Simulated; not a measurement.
# GaV4Se7, PBE: a self-consistent calculation at fixed positions

Program: an electronic-structure code (development build), plane waves with its own PAW datasets. The cell is a crystal's, with a point defect. It was generated, and needn't be a real material.

## Input

Lengths are in Å, energies in eV and positions fractional. Keys for the starting density, mixing and convergence are left out.

```yaml
crystal:
  lattice:
    - [-0.028755, 5.113414, 5.022187]
    - [4.894393, 0.114412, 4.87902]
    - [5.018812, 5.094667, -0.010008]
  atoms:
    - { symbol: Ga, position: [0.005461, 0.995096, 0.011803] }
    - { symbol: V, position: [0.605673, 0.611613, 0.594449] }
    - { symbol: V, position: [0.207153, 0.613832, 0.595649] }
    - { symbol: V, position: [0.588199, 0.607873, 0.192142] }
    - { symbol: V, position: [0.601273, 0.190699, 0.613193] }
    - { symbol: Se, position: [0.371059, 0.361504, 0.366256] }
    - { symbol: Se, position: [0.879345, 0.366945, 0.374585] }
    - { symbol: Se, position: [0.374009, 0.366154, 0.897732] }
    - { symbol: Se, position: [0.365702, 0.898298, 0.383357] }
    - { symbol: Se, position: [0.860489, 0.858854, 0.868557] }
    - { symbol: Se, position: [0.424687, 0.857952, 0.863177] }
    - { symbol: Se, position: [0.871005, 0.415316, 0.860191] }
kpoints:
  mp_grid: { grid: [3, 3, 3], shift: [0.5, 0.0, 0.5] }
magnetization:
  spin_polarized: false
scf:
  occupations: { method: fermi_dirac }
  lower_state_search: "off"
hamiltonian:
  pseudopotentials: { kind: paw }
  xc: pbe
basis:
  ecutwfc: 420
```

## Result

- Free energy: -53722.3310 eV per cell, -4476.8609 eV per atom (its zero depends on the PAW datasets)
- Energy extrapolated to zero smearing: -53722.1619 eV per cell
- Valence electrons: 177
- k-points at the start of the run: 14
- Spin: not polarised

Electrons near each atom are the smooth valence density's integral over a sphere (radii in Å: Ga 1.40, V 1.40, Se 1.40). The spheres may overlap, only waves up to 11 Å⁻¹ are summed, and the values aren't ionic charges.

| Atom | Electrons |
|---|---|
| Ga 1 | 12.02 |
| V 2 | 12.44 |
| V 3 | 12.46 |
| V 4 | 12.48 |
| V 5 | 12.47 |
| Se 6 | 15.21 |
| Se 7 | 15.30 |
| Se 8 | 15.22 |
| Se 9 | 15.40 |
| Se 10 | 15.12 |
| Se 11 | 15.17 |
| Se 12 | 15.11 |

Long-wave Fourier components of the smooth valence density, as its integral over the cell times exp(-iG·r), in electrons:

| h k l | d, Å | Re | Im |
|---|---|---|---|
| 1 0 0 | 5.836 | -25.9 | 1.79 |
| 0 0 1 | 5.807 | -2.45 | 19.2 |
| 1 1 1 | 5.789 | -23.4 | -1.09 |
| 0 1 0 | 5.615 | -21.4 | 2.85 |
| 1 0 1 | 5.045 | 12.5 | 12.8 |
| 0 1 1 | 4.968 | 10.7 | 12.8 |
| 1 1 0 | 4.952 | 12.7 | -14.0 |
| 2 1 1 | 3.583 | 3.41 | -2.31 |
| 1 1 2 | 3.575 | 25.2 | -10.4 |
| 1 0 -1 | 3.564 | 26.8 | 4.77 |
| 1 -1 0 | 3.506 | 2.39 | -0.28 |
| 0 1 -1 | 3.487 | 24.7 | 3.57 |
| 1 2 1 | 3.454 | 2.62 | 0.31 |
| 2 1 2 | 3.063 | 24.2 | -2.58 |

This state isn't known to be the ground state.
